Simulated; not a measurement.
# Zn2P2Ca, a composed functional: a self-consistent calculation at fixed positions

Program: an electronic-structure code (development build), plane waves with its own PAW datasets. The cell is strained, with displaced atoms. It was generated, and needn't be a real material.

## Input

Lengths are in Å, energies in eV and positions fractional. Keys for the starting density, mixing and convergence are left out.

```yaml
crystal:
  lattice:
    - [2.149719, 3.547372, 0.000307]
    - [-2.078611, 3.506317, 0.01511]
    - [-0.025061, 0.015068, 7.009097]
  atoms:
    - { symbol: Zn, position: [0.356024, 0.260557, 0.651107] }
    - { symbol: Zn, position: [0.655211, 0.620451, 0.356742] }
    - { symbol: P, position: [0.378509, 0.307875, 0.234937] }
    - { symbol: P, position: [0.747308, 0.626282, 0.737808] }
    - { symbol: Ca, position: [0.900885, 0.081132, 0.995421] }
kpoints:
  mp_grid: { grid: [5, 5, 3], shift: [0.0, 0.5, 0.0] }
magnetization:
  spin_polarized: false
scf:
  occupations: { method: fermi_dirac }
  lower_state_search: "off"
hamiltonian:
  pseudopotentials: { kind: paw }
  xc: { exchange: { rpw86: 0.61, slater: 0.39 }, correlation: lyp }
basis:
  ecutwfc: 420
```

## Result

- Free energy: -9892.1853 eV per cell, -1978.4371 eV per atom (its zero depends on the PAW datasets)
- Energy extrapolated to zero smearing: -9892.1851 eV per cell
- Valence electrons: 44
- k-points at the start of the run: 38
- Spin: not polarised

Electrons near each atom are the smooth valence density's integral over a sphere (radii in Å: Zn 1.40, P 1.39, Ca 1.40). The spheres may overlap, only waves up to 11 Å⁻¹ are summed, and the values aren't ionic charges.

| Atom | Electrons |
|---|---|
| Zn 1 | 11.28 |
| Zn 2 | 11.27 |
| P 3 | 4.59 |
| P 4 | 4.59 |
| Ca 5 | 8.60 |

Long-wave Fourier components of the smooth valence density, as its integral over the cell times exp(-iG·r), in electrons:

| h k l | d, Å | Re | Im |
|---|---|---|---|
| 0 0 1 | 7.009 | -4.56 | 0.55 |
| 1 0 0 | 3.658 | -7.59 | 5.08 |
| 0 1 0 | 3.595 | -4.41 | -6.61 |
| 1 1 0 | 3.526 | -4.61 | -1.60 |
| 0 0 2 | 3.505 | -3.55 | -0.22 |
| 1 0 -1 | 3.248 | 3.33 | 1.59 |
| 1 0 1 | 3.238 | 18.4 | 3.85 |
| 0 1 1 | 3.209 | 17.8 | 1.99 |
| 0 1 -1 | 3.188 | 1.03 | -5.76 |
| 1 1 1 | 3.156 | 2.35 | -1.71 |
| 1 1 -1 | 3.144 | 18.5 | 7.50 |
| 1 0 -2 | 2.535 | 19.2 | 2.17 |
| 1 0 2 | 2.526 | -4.69 | 3.61 |
| 0 1 2 | 2.520 | -5.42 | -5.31 |

This state isn't known to be the ground state.
